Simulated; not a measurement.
# Eu2YNP, a composed functional +U: a self-consistent calculation at fixed positions

Program: an electronic-structure code (development build), plane waves with its own PAW datasets. The cell is a crystal's, with a point defect. It was generated, and needn't be a real material.

## Input

Lengths are in Å, energies in eV and positions fractional. Keys for the starting density, mixing and convergence are left out.

```yaml
crystal:
  lattice:
    - [4.882553, 0.130096, -0.000287]
    - [0.130096, 4.964661, 0.02643]
    - [-0.000287, 0.02643, 5.009163]
  atoms:
    - { symbol: Eu, position: [0.034804, 0.483113, 0.497402] }
    - { symbol: "Y", position: [0.528388, 0.999545, 0.514235] }
    - { symbol: Eu, position: [0.494126, 0.501628, 0.018944] }
    - { symbol: "N", position: [0.507717, 0.519898, 0.495538] }
    - { symbol: P, position: [0.055603, 0.005593, 0.028679] }
kpoints:
  mp_grid: { grid: [4, 4, 4], shift: [0.0, 0.5, 0.5] }
magnetization:
  spin_polarized: false
scf:
  occupations: { method: gaussian, width: 0.0408 }
hamiltonian:
  pseudopotentials: { kind: paw }
  xc: { exchange: rpbe, correlation: lyp }
  hubbard:
    projectors: all-electron-ortho-atomic
    sites: [{ species: Eu, l: f, u_eff: 7.4 }]
basis:
  ecutwfc: 420
```

## Result

- Free energy: -22527.1871 eV per cell, -4505.4374 eV per atom (its zero depends on the PAW datasets)
- Energy extrapolated to zero smearing: -22527.1844 eV per cell
- Valence electrons: 55
- k-points at the start of the run: 32
- Spin: not polarised

Electrons near each atom are the smooth valence density's integral over a sphere (radii in Å: Eu 1.40, Y 1.40, N 1.02, P 1.39). The spheres may overlap, only waves up to 11 Å⁻¹ are summed, and the values aren't ionic charges.

| Atom | Electrons |
|---|---|
| Eu 1 | 14.73 |
| Y 2 | 8.91 |
| Eu 3 | 14.70 |
| N 4 | 4.85 |
| P 5 | 4.20 |

Eigenvalues of the Hubbard occupation matrices (for one spin):

- Eu 1 4f: 0.01 0.01 0.02 0.03 1.00 1.00 1.00
- Eu 3 4f: 0.01 0.01 0.02 0.02 1.00 1.00 1.00

Long-wave Fourier components of the smooth valence density, as its integral over the cell times exp(-iG·r), in electrons:

| h k l | d, Å | Re | Im |
|---|---|---|---|
| 0 0 1 | 5.009 | -9.07 | -1.87 |
| 0 1 0 | 4.959 | -19.3 | -0.83 |
| 1 0 0 | 4.878 | -9.23 | -2.98 |
| 1 1 0 | 3.573 | 0.11 | 1.00 |
| 0 1 1 | 3.543 | 0.18 | 2.36 |
| 0 1 -1 | 3.506 | 0.24 | -1.03 |
| 1 0 -1 | 3.495 | -8.64 | -0.42 |
| 1 0 1 | 3.494 | -9.32 | 0.12 |
| 1 -1 0 | 3.389 | 0.80 | 4.51 |
| 1 1 1 | 2.919 | 21.4 | -3.45 |
| 1 1 -1 | 2.899 | 21.5 | 0.09 |
| 1 -1 -1 | 2.817 | 20.2 | -2.33 |
| 1 -1 1 | 2.797 | 19.9 | -5.64 |
| 0 0 2 | 2.505 | 23.6 | -2.53 |

This state isn't known to be the ground state.
